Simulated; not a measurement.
# Ag4In2Ce2, PBE: a self-consistent calculation at fixed positions

Program: an electronic-structure code (development build), plane waves with its own PAW datasets. The cell is a crystal's, with a point defect. It was generated, and needn't be a real material.

## Input

Lengths are in Å, energies in eV and positions fractional. Keys for the starting density, mixing and convergence are left out.

```yaml
crystal:
  lattice:
    - [-3.606355, -0.002557, 3.568341]
    - [3.599371, -0.016577, 3.561357]
    - [-0.01402, 7.11947, -0.019134]
  atoms:
    - { symbol: Ag, position: [0.017101, 0.005895, 0.527946] }
    - { symbol: In, position: [0.478525, 0.560429, 0.022474] }
    - { symbol: Ag, position: [0.955427, 0.515697, 0.260347] }
    - { symbol: Ag, position: [0.462358, 0.016837, 0.7489] }
    - { symbol: In, position: [0.969315, 0.500897, 0.746536] }
    - { symbol: Ag, position: [0.523838, 0.001865, 0.2173] }
    - { symbol: Ce, position: [0.007096, 0.021987, 0.014844] }
    - { symbol: Ce, position: [0.523192, 0.510707, 0.547524] }
kpoints:
  mp_grid: { grid: [4, 4, 3], shift: [0.0, 0.0, 0.5] }
magnetization:
  spin_polarized: false
scf:
  occupations: { method: fermi_dirac }
  lower_state_search: "off"
hamiltonian:
  pseudopotentials: { kind: paw }
  xc: pbe
basis:
  ecutwfc: 420
```

## Result

- Free energy: -54709.5546 eV per cell, -6838.6943 eV per atom (its zero depends on the PAW datasets)
- Energy extrapolated to zero smearing: -54709.3052 eV per cell
- Valence electrons: 126
- k-points at the start of the run: 26
- Spin: not polarised

Electrons near each atom are the smooth valence density's integral over a sphere (radii in Å: Ag 1.40, In 1.40, Ce 1.40). The spheres may overlap, only waves up to 11 Å⁻¹ are summed, and the values aren't ionic charges.

| Atom | Electrons |
|---|---|
| Ag 1 | 17.99 |
| In 2 | 11.50 |
| Ag 3 | 18.06 |
| Ag 4 | 18.15 |
| In 5 | 11.66 |
| Ag 6 | 18.12 |
| Ce 7 | 9.37 |
| Ce 8 | 9.42 |

Long-wave Fourier components of the smooth valence density, as its integral over the cell times exp(-iG·r), in electrons:

| h k l | d, Å | Re | Im |
|---|---|---|---|
| 0 0 1 | 7.119 | -3.36 | -2.09 |
| 1 0 0 | 5.073 | -0.10 | 2.83 |
| 0 1 0 | 5.063 | 12.3 | 2.44 |
| 0 1 -1 | 4.139 | -9.26 | -4.45 |
| 1 0 -1 | 4.133 | -22.7 | 3.20 |
| 1 0 1 | 4.129 | -6.95 | -4.80 |
| 0 1 1 | 4.113 | -2.83 | 9.48 |
| 1 -1 0 | 3.603 | -15.5 | -6.43 |
| 1 1 0 | 3.565 | -16.4 | -10.2 |
| 0 0 2 | 3.560 | -17.5 | -16.1 |
| 1 -1 1 | 3.220 | -3.70 | 13.7 |
| 1 -1 -1 | 3.210 | -11.4 | -0.73 |
| 1 1 -1 | 3.194 | -9.74 | -6.27 |
| 1 1 1 | 3.181 | -3.30 | 7.69 |

This state isn't known to be the ground state.
